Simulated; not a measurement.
# Ge, r2SCAN: a self-consistent calculation at fixed positions

Program: an electronic-structure code (development build), plane waves with its own PAW datasets. The system is an isolated atom, molecule or cluster in a periodic box.

## Input

Lengths are in Å, energies in eV and positions fractional. Keys for the starting density, mixing and convergence are left out.

```yaml
crystal:
  lattice:
    - [10.670649, 0.0, 0.0]
    - [0.0, 8.666873, 0.0]
    - [0.0, 0.0, 11.539616]
  atoms:
    - { symbol: Ge, position: [0.263824, 0.862975, 0.227044] }
kpoints:
  mp_grid: { grid: [1, 1, 1], shift: [0.0, 0.0, 0.0] }
magnetization:
  spin_polarized: false
scf:
  occupations: { method: gaussian, width: 0.0263 }
  lower_state_search: "off"
hamiltonian:
  pseudopotentials: { kind: paw }
  xc: r2scan
basis:
  ecutwfc: 500
```

## Result

- Free energy: -4297.8377 eV per cell, -4297.8377 eV per atom (its zero depends on the PAW datasets)
- Energy extrapolated to zero smearing: -4297.8174 eV per cell
- Valence electrons: 14
- k-points at the start of the run: 1
- Spin: not polarised

Electrons near each atom are the smooth valence density's integral over a sphere (radii in Å: Ge 1.40). The spheres may overlap, only waves up to 11 Å⁻¹ are summed, and the values aren't ionic charges.

| Atom | Electrons |
|---|---|
| Ge 1 | 12.31 |

Long-wave Fourier components of the smooth valence density, as its integral over the cell times exp(-iG·r), in electrons:

| h k l | d, Å | Re | Im |
|---|---|---|---|
| 0 0 1 | 11.540 | 1.94 | -13.4 |
| 1 0 0 | 10.671 | -1.16 | -13.4 |
| 0 1 0 | 8.667 | 8.59 | 9.99 |
| 1 0 1 | 7.835 | -13.0 | -0.74 |
| 1 0 -1 | 7.835 | 12.6 | -2.97 |
| 0 1 1 | 6.930 | 10.8 | -6.84 |
| 0 1 -1 | 6.930 | -8.38 | 9.61 |
| 1 1 0 | 6.727 | 8.87 | -9.07 |
| 1 -1 0 | 6.727 | -10.3 | -7.40 |
| 1 1 1 | 5.812 | -7.47 | -9.78 |
| 1 1 -1 | 5.812 | 9.95 | 7.25 |
| 1 -1 1 | 5.812 | -8.54 | 8.86 |
| 1 -1 -1 | 5.812 | 5.67 | -10.9 |
| 0 0 2 | 5.770 | -11.8 | -3.49 |

This state isn't known to be the ground state.
